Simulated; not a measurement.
# CdGa2Te4P, a composed functional: a self-consistent calculation at fixed positions

Program: an electronic-structure code (development build), plane waves with its own PAW datasets. The cell is a crystal's, with a point defect. It was generated, and needn't be a real material.

## Input

Lengths are in Å, energies in eV and positions fractional. Keys for the starting density, mixing and convergence are left out.

```yaml
crystal:
  lattice:
    - [-0.000575, 6.346894, -0.003337]
    - [6.312012, -0.000575, 0.058869]
    - [3.098666, 3.176394, -6.122248]
  atoms:
    - { symbol: Cd, position: [0.997905, 0.031958, 0.962046] }
    - { symbol: Ga, position: [0.78679, 0.279439, 0.471762] }
    - { symbol: Ga, position: [0.500147, 0.515557, 0.997693] }
    - { symbol: Te, position: [0.387657, 0.428527, 0.729695] }
    - { symbol: Te, position: [0.606479, 0.136154, 0.277893] }
    - { symbol: Te, position: [0.888054, 0.881064, 0.713865] }
    - { symbol: Te, position: [0.132435, 0.648325, 0.264437] }
    - { symbol: P, position: [0.298272, 0.892588, 0.729656] }
kpoints:
  mp_grid: { grid: [3, 3, 3], shift: [0.5, 0.5, 0.0] }
magnetization:
  spin_polarized: false
scf:
  occupations: { method: fermi_dirac }
  lower_state_search: "off"
hamiltonian:
  pseudopotentials: { kind: paw }
  xc:
    exchange: { pbe: { weight: 1.0, kappa: 1.03, mu: 0.1402 } }
    correlation: lyp
total_charge: 1
basis:
  ecutwfc: 420
```

## Result

- Free energy: -44051.5349 eV per cell, -5506.4419 eV per atom (its zero depends on the PAW datasets)
- Energy extrapolated to zero smearing: -44051.4852 eV per cell
- Valence electrons: 114
- k-points at the start of the run: 14
- Spin: not polarised

Electrons near each atom are the smooth valence density's integral over a sphere (radii in Å: Cd 1.40, Ga 1.40, Te 1.40, P 1.39). The spheres may overlap, only waves up to 11 Å⁻¹ are summed, and the values aren't ionic charges.

| Atom | Electrons |
|---|---|
| Cd 1 | 18.79 |
| Ga 2 | 11.92 |
| Ga 3 | 11.85 |
| Te 4 | 14.00 |
| Te 5 | 14.06 |
| Te 6 | 14.09 |
| Te 7 | 14.03 |
| P 8 | 4.24 |

Long-wave Fourier components of the smooth valence density, as its integral over the cell times exp(-iG·r), in electrons:

| h k l | d, Å | Re | Im |
|---|---|---|---|
| 0 0 1 | 6.149 | 8.56 | 5.96 |
| 0 1 0 | 5.658 | 5.13 | -7.33 |
| 1 0 1 | 5.643 | 7.11 | -8.05 |
| 1 0 0 | 5.638 | 6.14 | 6.13 |
| 0 1 1 | 5.573 | -0.17 | 11.9 |
| 1 -1 0 | 4.476 | 13.2 | 2.37 |
| 1 1 1 | 4.475 | 19.3 | 1.10 |
| 1 -1 1 | 3.643 | 28.6 | 49.7 |
| 1 1 0 | 3.640 | 41.9 | 32.3 |
| 1 1 2 | 3.597 | 27.3 | -36.2 |
| 1 -1 -1 | 3.595 | 37.7 | -41.3 |
| 0 1 -1 | 3.467 | 8.90 | 3.93 |
| 1 0 2 | 3.445 | 3.90 | 17.3 |
| 1 0 -1 | 3.442 | -0.15 | -13.0 |

This state isn't known to be the ground state.
